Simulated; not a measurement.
# ErIr3B2, PBE: a self-consistent calculation at fixed positions

Program: an electronic-structure code (development build), plane waves with its own PAW datasets. The cell is a known structure type with other elements put in, then strained and with its atoms displaced. It was generated, and needn't be a real material.

## Input

Lengths are in Å, energies in eV and positions fractional. Keys for the starting density, mixing and convergence are left out.

```yaml
crystal:
  lattice:
    - [2.785329, 4.808295, -4.0e-05]
    - [2.785262, -4.808256, -1.7e-05]
    - [0.019704, 8.0e-06, -3.219791]
  atoms:
    - { symbol: Er, position: [0.04146, 0.02072, 0.02631], spin: 3.0 }
    - { symbol: Ir, position: [0.545648, 0.503588, 0.520834], spin: 1.0 }
    - { symbol: Ir, position: [0.461812, 0.987614, 0.51453], spin: 1.0 }
    - { symbol: Ir, position: [0.017041, 0.477381, 0.48421], spin: 1.0 }
    - { symbol: B, position: [0.356526, 0.655532, 0.985574] }
    - { symbol: B, position: [0.693085, 0.345841, 0.966704] }
kpoints:
  mp_grid: { grid: [4, 4, 6], shift: [0.0, 0.0, 0.0] }
magnetization:
  spin_polarized: true
scf:
  occupations: { method: tetrahedron }
hamiltonian:
  pseudopotentials: { kind: paw }
  xc: pbe
basis:
  ecutwfc: 420
```

## Result

- Free energy: -48207.9260 eV per cell, -8034.6543 eV per atom (its zero depends on the PAW datasets)
- Valence electrons: 79
- k-points at the start of the run: 52
- Spin: collinear
- Total spin moment of the cell: about 2.7 μB

Electrons near each atom are the smooth valence density's integral over a sphere (radii in Å: Er 1.40, Ir 1.40, B 1.15). The spheres may overlap, only waves up to 11 Å⁻¹ are summed, and the values aren't ionic charges. The spin moments are the program's own, from other spheres that don't overlap.

| Atom | Electrons | Spin moment, μB |
|---|---|---|
| Er 1 | 19.94 | 2.67 |
| Ir 2 | 16.24 | 0.00 |
| Ir 3 | 16.11 | 0.03 |
| Ir 4 | 16.16 | 0.00 |
| B 5 | 2.90 | 0.00 |
| B 6 | 3.06 | 0.00 |

Long-wave Fourier components of the smooth valence density, as its integral over the cell times exp(-iG·r), in electrons:

| h k l | d, Å | Re | Im |
|---|---|---|---|
| 1 0 0 | 4.820 | 2.70 | -5.21 |
| 0 1 0 | 4.820 | 2.04 | -2.93 |
| 1 -1 0 | 4.808 | 2.61 | -4.50 |
| 0 0 1 | 3.220 | -13.8 | -0.68 |
| 1 1 0 | 2.785 | 5.66 | -11.6 |
| 2 -1 0 | 2.778 | 6.73 | 5.70 |
| 1 -2 0 | 2.778 | 6.22 | -2.36 |
| 1 0 1 | 2.684 | 18.9 | -7.76 |
| 0 1 1 | 2.684 | 20.1 | -3.21 |
| 1 -1 1 | 2.675 | 21.2 | -1.18 |
| 1 -1 -1 | 2.675 | 20.3 | 1.19 |
| 1 0 -1 | 2.671 | 20.7 | 2.41 |
| 0 1 -1 | 2.671 | 20.8 | 0.56 |
| 2 0 0 | 2.410 | 30.4 | -8.09 |

This state isn't known to be the ground state. An open f shell has many self-consistent states, and a run often ends in a higher one.
